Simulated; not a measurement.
# SiGa4O8, a composed functional: a self-consistent calculation at fixed positions

Program: an electronic-structure code (development build), plane waves with its own PAW datasets. The cell is a known structure type with other elements put in, at an estimated volume. It was generated, and needn't be a real material.

## Input

Lengths are in Å, energies in eV and positions fractional. Keys for the starting density, mixing and convergence are left out.

```yaml
crystal:
  lattice:
    - [0.0, 2.989775, 0.0]
    - [6.053672, -1.494887, 0.0]
    - [-0.673351, 1.494887, -7.666797]
  atoms:
    - { symbol: Si, position: [0.0, 0.0, 0.0] }
    - { symbol: Ga, position: [0.7576, 0.1556, 0.6404] }
    - { symbol: Ga, position: [0.2424, 0.8444, 0.3596] }
    - { symbol: Ga, position: [0.4621, 0.6433, 0.7191] }
    - { symbol: Ga, position: [0.5379, 0.3567, 0.2809] }
    - { symbol: O, position: [0.1627, 0.1071, 0.7817] }
    - { symbol: O, position: [0.8373, 0.8929, 0.2183] }
    - { symbol: O, position: [0.6446, 0.8274, 0.5382] }
    - { symbol: O, position: [0.3554, 0.1726, 0.4618] }
    - { symbol: O, position: [0.4403, 0.8068, 0.9262] }
    - { symbol: O, position: [0.5597, 0.1932, 0.0738] }
    - { symbol: O, position: [0.8912, 0.476, 0.6936] }
    - { symbol: O, position: [0.1088, 0.524, 0.3064] }
kpoints:
  mp_grid: { grid: [6, 3, 3], shift: [0.0, 0.0, 0.5] }
magnetization:
  spin_polarized: false
scf:
  occupations: { method: fermi_dirac, width: 0.0313 }
  lower_state_search: "off"
hamiltonian:
  pseudopotentials: { kind: paw }
  xc: { exchange: rpbe, correlation: lda }
basis:
  ecutwfc: 420
```

## Result

- Free energy: -20566.1237 eV per cell, -1582.0095 eV per atom (its zero depends on the PAW datasets)
- Energy extrapolated to zero smearing: -20566.1237 eV per cell
- Valence electrons: 104
- k-points at the start of the run: 28
- Spin: not polarised

Electrons near each atom are the smooth valence density's integral over a sphere (radii in Å: Si 1.40, Ga 1.40, O 0.95). The spheres may overlap, only waves up to 11 Å⁻¹ are summed, and the values aren't ionic charges.

| Atom | Electrons |
|---|---|
| Si 1 | 4.52 |
| Ga 2 | 13.00 |
| Ga 3 | 13.00 |
| Ga 4 | 13.59 |
| Ga 5 | 13.59 |
| O 6 | 5.88 |
| O 7 | 5.88 |
| O 8 | 5.85 |
| O 9 | 5.85 |
| O 10 | 5.83 |
| O 11 | 5.83 |
| O 12 | 5.88 |
| O 13 | 5.88 |

Long-wave Fourier components of the smooth valence density, as its integral over the cell times exp(-iG·r), in electrons:

| h k l | d, Å | Re | Im |
|---|---|---|---|
| 0 0 1 | 7.667 | -19.4 | 0.00 |
| 0 1 0 | 6.030 | 8.11 | 0.00 |
| 0 1 -1 | 4.955 | 2.29 | 0.00 |
| 0 1 1 | 4.550 | -0.55 | 0.00 |
| 0 0 2 | 3.833 | -22.8 | 0.00 |
| 0 1 -2 | 3.371 | 27.9 | 0.00 |
| 0 1 2 | 3.114 | 4.39 | 0.00 |
| 0 2 0 | 3.015 | -11.2 | 0.00 |
| 0 2 -1 | 2.894 | -29.1 | 0.00 |
| 1 0 0 | 2.862 | -17.6 | 0.00 |
| 1 -1 1 | 2.862 | -17.6 | 0.00 |
| 1 -1 0 | 2.840 | -7.63 | 0.00 |
| 1 0 1 | 2.840 | -7.63 | 0.00 |
| 0 2 1 | 2.726 | 32.0 | 0.00 |

This state isn't known to be the ground state.
